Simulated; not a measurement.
# Yb4Ir8, r2SCAN: a self-consistent calculation at fixed positions

Program: an electronic-structure code (development build), plane waves with its own PAW datasets. The cell matches entry 1537899 of the Crystallography Open Database, at 1.035 times its volume per atom.

## Input

Lengths are in Å, energies in eV and positions fractional. Keys for the starting density, mixing and convergence are left out.

```yaml
crystal:
  lattice:
    - [0.0, 3.78158487, 3.78158487]
    - [7.56316974, 0.0, 7.56316974]
    - [3.78158487, 3.78158487, 0.0]
  atoms:
    - { symbol: Yb, position: [0.0, 0.0, 0.0], spin: 1.0 }
    - { symbol: Yb, position: [0.0, 0.5, 0.0], spin: 1.0 }
    - { symbol: Yb, position: [0.25, 0.125, 0.25], spin: 1.0 }
    - { symbol: Yb, position: [0.25, 0.625, 0.25], spin: 1.0 }
    - { symbol: Ir, position: [0.625, 0.3125, 0.625], spin: 1.0 }
    - { symbol: Ir, position: [0.625, 0.8125, 0.625], spin: 1.0 }
    - { symbol: Ir, position: [0.125, 0.3125, 0.625], spin: 1.0 }
    - { symbol: Ir, position: [0.125, 0.8125, 0.625], spin: 1.0 }
    - { symbol: Ir, position: [0.625, 0.3125, 0.125], spin: 1.0 }
    - { symbol: Ir, position: [0.625, 0.8125, 0.125], spin: 1.0 }
    - { symbol: Ir, position: [0.625, 0.0625, 0.625], spin: 1.0 }
    - { symbol: Ir, position: [0.625, 0.5625, 0.625], spin: 1.0 }
kpoints:
  mp_grid: { grid: [4, 2, 4], shift: [0.0, 0.5, 0.0] }
magnetization:
  spin_polarized: true
scf:
  occupations: { method: fermi_dirac }
hamiltonian:
  pseudopotentials: { kind: paw }
  xc: r2scan
basis:
  ecutwfc: 500
```

## Result

- Free energy: -150822.2102 eV per cell, -12568.5175 eV per atom (its zero depends on the PAW datasets)
- Energy extrapolated to zero smearing: -150821.8938 eV per cell
- Valence electrons: 232
- k-points at the start of the run: 5
- Spin: collinear

Electrons near each atom are the smooth valence density's integral over a sphere (radii in Å: Yb 1.40, Ir 1.40). The spheres may overlap, only waves up to 11 Å⁻¹ are summed, and the values aren't ionic charges. The spin moments are the program's own, from other spheres that don't overlap.

| Atom | Electrons | Spin moment, μB |
|---|---|---|
| Yb 1 | 22.06 | 0.40 |
| Yb 2 | 22.06 | 0.40 |
| Yb 3 | 22.06 | 0.40 |
| Yb 4 | 22.06 | 0.40 |
| Ir 5 | 16.14 | 0.05 |
| Ir 6 | 16.14 | 0.05 |
| Ir 7 | 16.14 | 0.05 |
| Ir 8 | 16.14 | 0.05 |
| Ir 9 | 16.14 | 0.05 |
| Ir 10 | 16.14 | 0.05 |
| Ir 11 | 16.14 | 0.06 |
| Ir 12 | 16.14 | 0.06 |

Long-wave Fourier components of the smooth valence density, as its integral over the cell times exp(-iG·r), in electrons:

| h k l | d, Å | Re | Im |
|---|---|---|---|
| 0 0 1 | 4.367 | 2.14 | -2.14 |
| 0 2 0 | 4.367 | 2.13 | -2.13 |
| 1 0 0 | 4.367 | 2.14 | -2.14 |
| 1 2 1 | 4.367 | 2.14 | 2.14 |
| 0 2 -1 | 2.674 | 60.5 | 0.00 |
| 1 0 -1 | 2.674 | 60.6 | 0.00 |
| 1 2 2 | 2.674 | 60.6 | 0.00 |
| 1 -2 0 | 2.674 | 60.5 | 0.00 |
| 1 4 1 | 2.674 | 60.5 | 0.00 |
| 2 2 1 | 2.674 | 60.6 | 0.00 |
| 0 2 2 | 2.280 | 47.1 | 47.1 |
| 0 4 1 | 2.280 | 47.1 | 47.1 |
| 1 0 2 | 2.280 | 47.1 | 47.1 |
| 1 2 -1 | 2.280 | 47.1 | -47.1 |

This state isn't known to be the ground state.
